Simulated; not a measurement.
# O2C2H6, revPBE: a self-consistent calculation at fixed positions

Program: an electronic-structure code (development build), plane waves with its own PAW datasets. The system is an isolated atom, molecule or cluster in a periodic box.

## Input

Lengths are in Å, energies in eV and positions fractional. Keys for the starting density, mixing and convergence are left out.

```yaml
crystal:
  lattice:
    - [13.764429, 0.0, 0.0]
    - [0.0, 12.672297, 0.0]
    - [0.0, 0.0, 14.967867]
  atoms:
    - { symbol: O, position: [0.579820317, 0.48967843, 0.369371981] }
    - { symbol: C, position: [0.496401144, 0.492782593, 0.426766317] }
    - { symbol: O, position: [0.518067376, 0.50270012, 0.515308108] }
    - { symbol: C, position: [0.436675916, 0.507579379, 0.566934353] }
    - { symbol: H, position: [0.607562423, 0.557182758, 0.360885021] }
    - { symbol: H, position: [0.455176542, 0.569985147, 0.402815124] }
    - { symbol: H, position: [0.454955071, 0.426258881, 0.411304695] }
    - { symbol: H, position: [0.392437577, 0.437215599, 0.554983514] }
    - { symbol: H, position: [0.392904638, 0.573741119, 0.547616647] }
    - { symbol: H, position: [0.454416001, 0.520366584, 0.639114979] }
kpoints:
  mp_grid: { grid: [1, 1, 1], shift: [0.0, 0.0, 0.0] }
magnetization:
  spin_polarized: false
scf:
  occupations: { method: fermi_dirac }
  lower_state_search: "off"
hamiltonian:
  pseudopotentials: { kind: paw }
  xc: revpbe
basis:
  ecutwfc: 420
```

## Result

- Free energy: -1736.2944 eV per cell, -173.6294 eV per atom (its zero depends on the PAW datasets)
- Energy extrapolated to zero smearing: -1736.2944 eV per cell
- Valence electrons: 26
- k-points at the start of the run: 1
- Spin: not polarised

Electrons near each atom are the smooth valence density's integral over a sphere (radii in Å: O 0.95, C 1.06, H 0.66). The spheres may overlap, only waves up to 11 Å⁻¹ are summed, and the values aren't ionic charges.

| Atom | Electrons |
|---|---|
| O 1 | 5.97 |
| C 2 | 5.00 |
| O 3 | 6.10 |
| C 4 | 4.92 |
| H 5 | 1.11 |
| H 6 | 0.81 |
| H 7 | 0.96 |
| H 8 | 0.89 |
| H 9 | 0.92 |
| H 10 | 0.85 |

Long-wave Fourier components of the smooth valence density, as its integral over the cell times exp(-iG·r), in electrons:

| h k l | d, Å | Re | Im |
|---|---|---|---|
| 0 0 1 | 14.968 | -21.7 | -4.37 |
| 1 0 0 | 13.764 | -23.6 | 0.60 |
| 0 1 0 | 12.672 | -24.9 | 0.12 |
| 1 0 1 | 10.132 | 23.2 | 3.98 |
| 1 0 -1 | 10.132 | 16.6 | -3.74 |
| 0 1 1 | 9.672 | 20.5 | 4.07 |
| 0 1 -1 | 9.672 | 21.2 | -4.32 |
| 1 1 0 | 9.323 | 22.9 | -0.83 |
| 1 -1 0 | 9.323 | 22.5 | -0.65 |
| 1 1 1 | 7.913 | -22.1 | -3.58 |
| 1 1 -1 | 7.913 | -16.4 | 3.81 |
| 1 -1 1 | 7.913 | -22.4 | -3.78 |
| 1 -1 -1 | 7.913 | -15.4 | 3.61 |
| 0 0 2 | 7.484 | 11.7 | 5.27 |

This state isn't known to be the ground state.
